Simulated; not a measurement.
# Re, LDA with spin-orbit coupling: a self-consistent calculation at fixed positions

Program: an electronic-structure code (development build), plane waves with its own PAW datasets. The cell is a known structure type with other elements put in, at an estimated volume. It was generated, and needn't be a real material.

## Input

Lengths are in Å, energies in eV and positions fractional. Keys for the starting density, mixing and convergence are left out.

```yaml
crystal:
  lattice:
    - [-1.552997, 1.552997, 1.552997]
    - [1.552997, -1.552997, 1.552997]
    - [1.552997, 1.552997, -1.552997]
  atoms:
    - { symbol: Re, position: [0.0, 0.0, 0.0] }
kpoints:
  mp_grid: { grid: [8, 8, 8], shift: [0.0, 0.0, 0.0] }
magnetization:
  noncollinear: true
  spin_orbit: true
scf:
  occupations: { method: fermi_dirac }
hamiltonian:
  pseudopotentials: { kind: paw_fr }
  xc: lda
basis:
  ecutwfc: 420
```

## Result

- Free energy: -10633.1493 eV per cell, -10633.1493 eV per atom (its zero depends on the PAW datasets)
- Energy extrapolated to zero smearing: -10633.1283 eV per cell
- Valence electrons: 15
- k-points at the start of the run: 29
- Spin: spinor wavefunctions, with every site's spin moment under 0.01 μB

Electrons near each atom are the smooth valence density's integral over a sphere (radii in Å: Re 1.40). The spheres may overlap, only waves up to 11 Å⁻¹ are summed, and the values aren't ionic charges.

| Atom | Electrons |
|---|---|
| Re 1 | 13.93 |

Long-wave Fourier components of the smooth valence density, as its integral over the cell times exp(-iG·r), in electrons:

| h k l | d, Å | Re | Im |
|---|---|---|---|
| 0 0 1 | 2.196 | 5.33 | 0.00 |
| 0 1 0 | 2.196 | 5.33 | 0.00 |
| 0 1 -1 | 2.196 | 5.33 | 0.00 |
| 1 0 0 | 2.196 | 5.33 | 0.00 |
| 1 0 -1 | 2.196 | 5.33 | 0.00 |
| 1 -1 0 | 2.196 | 5.33 | 0.00 |
| 1 1 -1 | 1.553 | 2.46 | 0.00 |
| 1 -1 1 | 1.553 | 2.46 | 0.00 |
| 1 -1 -1 | 1.553 | 2.46 | 0.00 |
| 0 1 1 | 1.268 | 1.27 | 0.00 |
| 0 1 -2 | 1.268 | 1.27 | 0.00 |
| 0 2 -1 | 1.268 | 1.27 | 0.00 |
| 1 0 1 | 1.268 | 1.27 | 0.00 |
| 1 0 -2 | 1.268 | 1.27 | 0.00 |

This state isn't known to be the ground state.
